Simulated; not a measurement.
# Re8Sc4, r2SCAN: a self-consistent calculation at fixed positions

Program: an electronic-structure code (development build), plane waves with its own PAW datasets. The cell is strained, with displaced atoms. It was generated, and needn't be a real material.

## Input

Lengths are in Å, energies in eV and positions fractional. Keys for the starting density, mixing and convergence are left out.

```yaml
crystal:
  lattice:
    - [5.358439, 0.105283, 0.054448]
    - [-2.588042, 4.576126, -0.101815]
    - [0.088752, -0.140397, 8.640493]
  atoms:
    - { symbol: Re, position: [0.008634, 0.00244, 0.999598] }
    - { symbol: Re, position: [0.979283, 0.986344, 0.480393] }
    - { symbol: Sc, position: [0.348496, 0.669254, 0.075936] }
    - { symbol: Sc, position: [0.668295, 0.335471, 0.568144] }
    - { symbol: Sc, position: [0.336006, 0.666347, 0.419672] }
    - { symbol: Sc, position: [0.64211, 0.326658, 0.931343] }
    - { symbol: Re, position: [0.837936, 0.675456, 0.258404] }
    - { symbol: Re, position: [0.210826, 0.855751, 0.750656] }
    - { symbol: Re, position: [0.391896, 0.203741, 0.243027] }
    - { symbol: Re, position: [0.14691, 0.312118, 0.78307] }
    - { symbol: Re, position: [0.842446, 0.126347, 0.236429] }
    - { symbol: Re, position: [0.665919, 0.85119, 0.747108] }
kpoints:
  mp_grid: { grid: [4, 4, 2], shift: [0.0, 0.5, 0.0] }
magnetization:
  spin_polarized: false
scf:
  occupations: { method: fermi_dirac, width: 0.02 }
  lower_state_search: "off"
hamiltonian:
  pseudopotentials: { kind: paw }
  xc: r2scan
basis:
  ecutwfc: 500
```

## Result

- Free energy: -95610.1882 eV per cell, -7967.5157 eV per atom (its zero depends on the PAW datasets)
- Energy extrapolated to zero smearing: -95610.1826 eV per cell
- Valence electrons: 164
- k-points at the start of the run: 16
- Spin: not polarised

Electrons near each atom are the smooth valence density's integral over a sphere (radii in Å: Re 1.40, Sc 1.40). The spheres may overlap, only waves up to 11 Å⁻¹ are summed, and the values aren't ionic charges.

| Atom | Electrons |
|---|---|
| Re 1 | 14.06 |
| Re 2 | 13.88 |
| Sc 3 | 9.58 |
| Sc 4 | 9.47 |
| Sc 5 | 9.52 |
| Sc 6 | 9.59 |
| Re 7 | 14.15 |
| Re 8 | 13.83 |
| Re 9 | 13.82 |
| Re 10 | 13.90 |
| Re 11 | 14.16 |
| Re 12 | 13.83 |

Long-wave Fourier components of the smooth valence density, as its integral over the cell times exp(-iG·r), in electrons:

| h k l | d, Å | Re | Im |
|---|---|---|---|
| 0 0 1 | 8.636 | 3.95 | -3.00 |
| 1 0 0 | 4.716 | 11.6 | 2.50 |
| 0 1 0 | 4.624 | 22.2 | -0.54 |
| 1 -1 0 | 4.556 | 18.8 | 2.16 |
| 0 0 2 | 4.318 | -23.8 | 5.57 |
| 1 0 1 | 4.143 | 9.34 | -4.98 |
| 1 0 -1 | 4.136 | -9.49 | -3.96 |
| 0 1 -1 | 4.134 | 4.02 | -7.40 |
| 1 -1 1 | 4.088 | -4.68 | -3.60 |
| 0 1 1 | 4.022 | -2.70 | -2.42 |
| 1 -1 -1 | 3.973 | 8.11 | 6.84 |
| 0 1 -2 | 3.209 | -3.51 | 0.68 |
| 1 -1 2 | 3.189 | 0.87 | 2.36 |
| 1 0 2 | 3.188 | 7.09 | 4.13 |

This state isn't known to be the ground state.
